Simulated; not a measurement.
# Eu2Ge2, PBE: a self-consistent calculation at fixed positions

Program: an electronic-structure code (development build), plane waves with its own PAW datasets. The cell is a known structure type with other elements put in, then strained and with its atoms displaced. It was generated, and needn't be a real material.

## Input

Lengths are in Å, energies in eV and positions fractional. Keys for the starting density, mixing and convergence are left out.

```yaml
crystal:
  lattice:
    - [4.891746, -0.000947, -0.003941]
    - [2.446992, -5.774816, -0.025213]
    - [0.003417, -0.017059, -4.236147]
  atoms:
    - { symbol: Eu, position: [0.130483, 0.733396, 0.737504] }
    - { symbol: Eu, position: [0.868702, 0.279487, 0.237486] }
    - { symbol: Ge, position: [0.460286, 0.131284, 0.754096] }
    - { symbol: Ge, position: [0.567736, 0.858125, 0.257823] }
kpoints:
  mp_grid: { grid: [4, 3, 4], shift: [0.5, 0.0, 0.5] }
magnetization:
  spin_polarized: false
scf:
  occupations: { method: fermi_dirac }
  lower_state_search: "off"
hamiltonian:
  pseudopotentials: { kind: paw }
  xc: pbe
basis:
  ecutwfc: 420
```

## Result

- Free energy: -26112.0886 eV per cell, -6528.0222 eV per atom (its zero depends on the PAW datasets)
- Energy extrapolated to zero smearing: -26111.1879 eV per cell
- Valence electrons: 62
- k-points at the start of the run: 24
- Spin: not polarised

Electrons near each atom are the smooth valence density's integral over a sphere (radii in Å: Eu 1.40, Ge 1.40). The spheres may overlap, only waves up to 11 Å⁻¹ are summed, and the values aren't ionic charges.

| Atom | Electrons |
|---|---|
| Eu 1 | 14.68 |
| Eu 2 | 14.67 |
| Ge 3 | 12.87 |
| Ge 4 | 12.87 |

Long-wave Fourier components of the smooth valence density, as its integral over the cell times exp(-iG·r), in electrons:

| h k l | d, Å | Re | Im |
|---|---|---|---|
| 0 1 0 | 5.774 | 12.3 | 0.71 |
| 1 1 0 | 4.505 | -4.24 | 0.51 |
| 1 0 0 | 4.504 | -4.58 | 1.98 |
| 0 0 1 | 4.236 | -0.27 | 0.01 |
| 0 1 1 | 3.429 | -5.47 | -0.88 |
| 0 1 -1 | 3.402 | 5.00 | -3.65 |
| 1 1 1 | 3.093 | -24.9 | 0.27 |
| 1 0 -1 | 3.088 | -20.7 | 1.41 |
| 1 0 1 | 3.083 | 21.1 | 0.32 |
| 1 1 -1 | 3.079 | 25.2 | -1.95 |
| 1 2 0 | 3.026 | -20.3 | 1.39 |
| 1 -1 0 | 3.025 | -22.9 | 0.17 |
| 0 2 0 | 2.887 | -20.7 | 1.25 |
| 1 2 1 | 2.471 | -24.7 | 0.98 |

This state isn't known to be the ground state.
